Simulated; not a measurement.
# AuCrS2, r2SCAN0: a self-consistent calculation at fixed positions

Program: an electronic-structure code (development build), plane waves with its own PAW datasets. The cell is a known structure type with other elements put in, then strained and with its atoms displaced. It was generated, and needn't be a real material.

## Input

Lengths are in Å, energies in eV and positions fractional. Keys for the starting density, mixing and convergence are left out.

```yaml
crystal:
  lattice:
    - [1.749001, 3.037674, -0.003649]
    - [-1.757524, 3.042596, -0.005642]
    - [-1.750588, 1.004814, 7.192607]
  atoms:
    - { symbol: Au, position: [0.814318, 0.302938, 0.495937], spin: 0.0 }
    - { symbol: Cr, position: [0.313685, 0.268086, 0.025861], spin: 3.0 }
    - { symbol: S, position: [0.921358, 0.165178, 0.81252], spin: 0.0 }
    - { symbol: S, position: [0.736233, 0.52166, 0.201512], spin: 0.0 }
kpoints:
  mp_grid: { grid: [6, 6, 3], shift: [0, 0, 0] }
magnetization:
  spin_polarized: true
scf:
  occupations: { method: fermi_dirac }
hamiltonian:
  pseudopotentials: { kind: paw }
  xc: r2scan0
basis:
  ecutwfc: 500
```

## Result

- Free energy: -18355.2062 eV per cell, -4588.8016 eV per atom (its zero depends on the PAW datasets)
- Energy extrapolated to zero smearing: -18355.2062 eV per cell
- Valence electrons: 45
- k-points at the start of the run: 56
- Spin: collinear
- Total spin moment of the cell: about 3.0 μB

Electrons near each atom are the smooth valence density's integral over a sphere (radii in Å: Au 1.40, Cr 1.40, S 1.32). The spheres may overlap, only waves up to 11 Å⁻¹ are summed, and the values aren't ionic charges. The spin moments are the program's own, from other spheres that don't overlap.

| Atom | Electrons | Spin moment, μB |
|---|---|---|
| Au 1 | 18.10 | -0.01 |
| Cr 2 | 13.27 | 2.80 |
| S 3 | 5.51 | -0.07 |
| S 4 | 5.82 | -0.07 |

Long-wave Fourier components of the smooth valence density, as its integral over the cell times exp(-iG·r), in electrons:

| h k l | d, Å | Re | Im |
|---|---|---|---|
| 0 0 1 | 7.195 | -1.13 | -2.63 |
| 0 0 2 | 3.598 | 18.0 | -2.08 |
| 1 1 0 | 3.012 | 2.69 | -7.35 |
| 0 1 1 | 3.010 | 3.16 | 5.18 |
| 1 0 0 | 3.004 | 3.05 | 6.06 |
| 0 1 0 | 2.929 | -6.00 | -21.7 |
| 1 1 1 | 2.924 | -16.2 | 14.0 |
| 1 0 -1 | 2.921 | -7.42 | -20.3 |
| 1 1 -1 | 2.652 | -13.9 | 7.33 |
| 0 1 2 | 2.647 | -4.12 | -14.8 |
| 1 0 1 | 2.644 | -6.65 | -14.0 |
| 0 1 -1 | 2.489 | 2.07 | -2.04 |
| 1 0 -2 | 2.483 | 2.33 | -2.57 |
| 1 1 2 | 2.482 | 0.75 | 3.05 |

This state isn't known to be the ground state. A hybrid can settle in a wrong state on a partly filled d or f shell, so these values are doubtful.
